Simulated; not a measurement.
# SnF4, a composed functional: a self-consistent calculation at fixed positions

Program: an electronic-structure code (development build), plane waves with its own PAW datasets. The system is an isolated atom, molecule or cluster in a periodic box.

## Input

Lengths are in Å, energies in eV and positions fractional. Keys for the starting density, mixing and convergence are left out.

```yaml
crystal:
  lattice:
    - [14.42295, 0.0, 0.0]
    - [0.0, 14.172233, 0.0]
    - [0.0, 0.0, 14.029519]
  atoms:
    - { symbol: Sn, position: [0.507657401, 0.539153311, 0.460863749] }
    - { symbol: F, position: [0.495631106, 0.59051051, 0.594768418] }
    - { symbol: F, position: [0.605822382, 0.5988491, 0.409031413] }
    - { symbol: F, position: [0.394177618, 0.555811799, 0.405231582] }
    - { symbol: F, position: [0.539986488, 0.4011509, 0.466793167] }
kpoints:
  mp_grid: { grid: [1, 1, 1], shift: [0.0, 0.0, 0.0] }
magnetization:
  spin_polarized: false
scf:
  occupations: { method: fermi_dirac }
  lower_state_search: "off"
hamiltonian:
  pseudopotentials: { kind: paw }
  xc: { exchange: { b88: 0.6, rpw86: 0.4 }, correlation: pbe }
basis:
  ecutwfc: 420
```

## Result

- Free energy: -9303.2487 eV per cell, -1860.6497 eV per atom (its zero depends on the PAW datasets)
- Energy extrapolated to zero smearing: -9303.2487 eV per cell
- Valence electrons: 42
- k-points at the start of the run: 1
- Spin: not polarised

Electrons near each atom are the smooth valence density's integral over a sphere (radii in Å: Sn 1.40, F 0.96). The spheres may overlap, only waves up to 11 Å⁻¹ are summed, and the values aren't ionic charges.

| Atom | Electrons |
|---|---|
| Sn 1 | 12.95 |
| F 2 | 6.63 |
| F 3 | 6.75 |
| F 4 | 6.73 |
| F 5 | 6.63 |

Long-wave Fourier components of the smooth valence density, as its integral over the cell times exp(-iG·r), in electrons:

| h k l | d, Å | Re | Im |
|---|---|---|---|
| 1 0 0 | 14.423 | -38.0 | 2.20 |
| 0 1 0 | 14.172 | -36.6 | 9.36 |
| 0 0 1 | 14.030 | -37.1 | -8.37 |
| 1 1 0 | 10.109 | 33.1 | -9.23 |
| 1 -1 0 | 10.109 | 33.2 | 6.64 |
| 1 0 1 | 10.057 | 34.3 | 4.32 |
| 1 0 -1 | 10.057 | 33.2 | -8.71 |
| 0 1 1 | 9.970 | 33.7 | 0.06 |
| 0 1 -1 | 9.970 | 31.1 | -15.0 |
| 1 1 1 | 8.201 | -30.3 | 2.19 |
| 1 1 -1 | 8.201 | -28.9 | 13.2 |
| 1 -1 1 | 8.201 | -29.1 | -11.3 |
| 1 -1 -1 | 8.201 | -29.9 | 1.41 |
| 2 0 0 | 7.212 | 27.9 | -4.08 |

This state isn't known to be the ground state.
